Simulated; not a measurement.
# Fe2Se2, LDA +U: a self-consistent calculation at fixed positions

Program: an electronic-structure code (development build), plane waves with its own PAW datasets. The cell is a known structure type with other elements put in, at an estimated volume. It was generated, and needn't be a real material.

## Input

Lengths are in Å, energies in eV and positions fractional. Keys for the starting density, mixing and convergence are left out.

```yaml
crystal:
  lattice:
    - [2.73233064, 2.73233064, 0.0]
    - [-2.73233064, 2.73233064, 0.0]
    - [0.0, 0.0, 5.46466128]
  atoms:
    - { symbol: Fe, position: [0.0, 0.0, 0.0], spin: 4.0 }
    - { symbol: Fe, position: [0.5, 0.5, 0.5], spin: 4.0 }
    - { symbol: Se, position: [0.0, 0.0, 0.5] }
    - { symbol: Se, position: [0.5, 0.5, 0.0] }
kpoints:
  mp_grid: { grid: [5, 5, 4], shift: [0.5, 0.5, 0.5] }
magnetization:
  spin_polarized: true
scf:
  occupations: { method: fermi_dirac, width: 0.0369 }
  lower_state_search: full
hamiltonian:
  pseudopotentials: { kind: paw }
  xc: lda
  hubbard:
    projectors: all-electron-ortho-atomic
    sites: [{ species: Fe, l: d, u_eff: 2.26 }]
basis:
  ecutwfc: 420
```

## Result

- Free energy: -19602.8355 eV per cell, -4900.7089 eV per atom (its zero depends on the PAW datasets)
- Energy extrapolated to zero smearing: -19602.8355 eV per cell
- Valence electrons: 64
- k-points at the start of the run: 50 (the crystal's symmetry wasn't imposed)
- Spin: collinear
- Total spin moment of the cell: about 0.0 μB

Electrons near each atom are the smooth valence density's integral over a sphere (radii in Å: Fe 1.40, Se 1.40). The spheres may overlap, only waves up to 11 Å⁻¹ are summed, and the values aren't ionic charges. The spin moments are the program's own, from other spheres that don't overlap.

| Atom | Electrons | Spin moment, μB |
|---|---|---|
| Fe 1 | 14.94 | -3.50 |
| Fe 2 | 14.94 | 3.50 |
| Se 3 | 15.07 | 0.04 |
| Se 4 | 15.07 | -0.04 |

Long-wave Fourier components of the smooth valence density, as the integral over the cell of the density times exp(-iG·r), in electrons:

| h k l | d, Å | Re | Im |
|---|---|---|---|
| 0 1 1 | 3.155 | 0.70 | 0.00 |
| 0 1 -1 | 3.155 | 0.70 | 0.00 |
| 1 0 1 | 3.155 | 0.78 | 0.00 |
| 1 0 -1 | 3.155 | 0.63 | 0.00 |
| 0 0 2 | 2.732 | 41.9 | 0.00 |
| 1 1 0 | 2.732 | 41.7 | 0.00 |
| 1 -1 0 | 2.732 | 41.7 | 0.00 |
| 1 1 1 | 2.444 | -0.15 | 0.00 |
| 1 1 -1 | 2.444 | 0.04 | 0.00 |
| 1 -1 1 | 2.444 | 0.15 | 0.00 |
| 1 -1 -1 | 2.444 | -0.04 | 0.00 |
| 0 1 2 | 2.231 | -0.14 | 0.00 |
| 0 1 -2 | 2.231 | 0.14 | 0.00 |
| 0 2 0 | 1.932 | 31.3 | 0.00 |

This state isn't known to be the ground state.
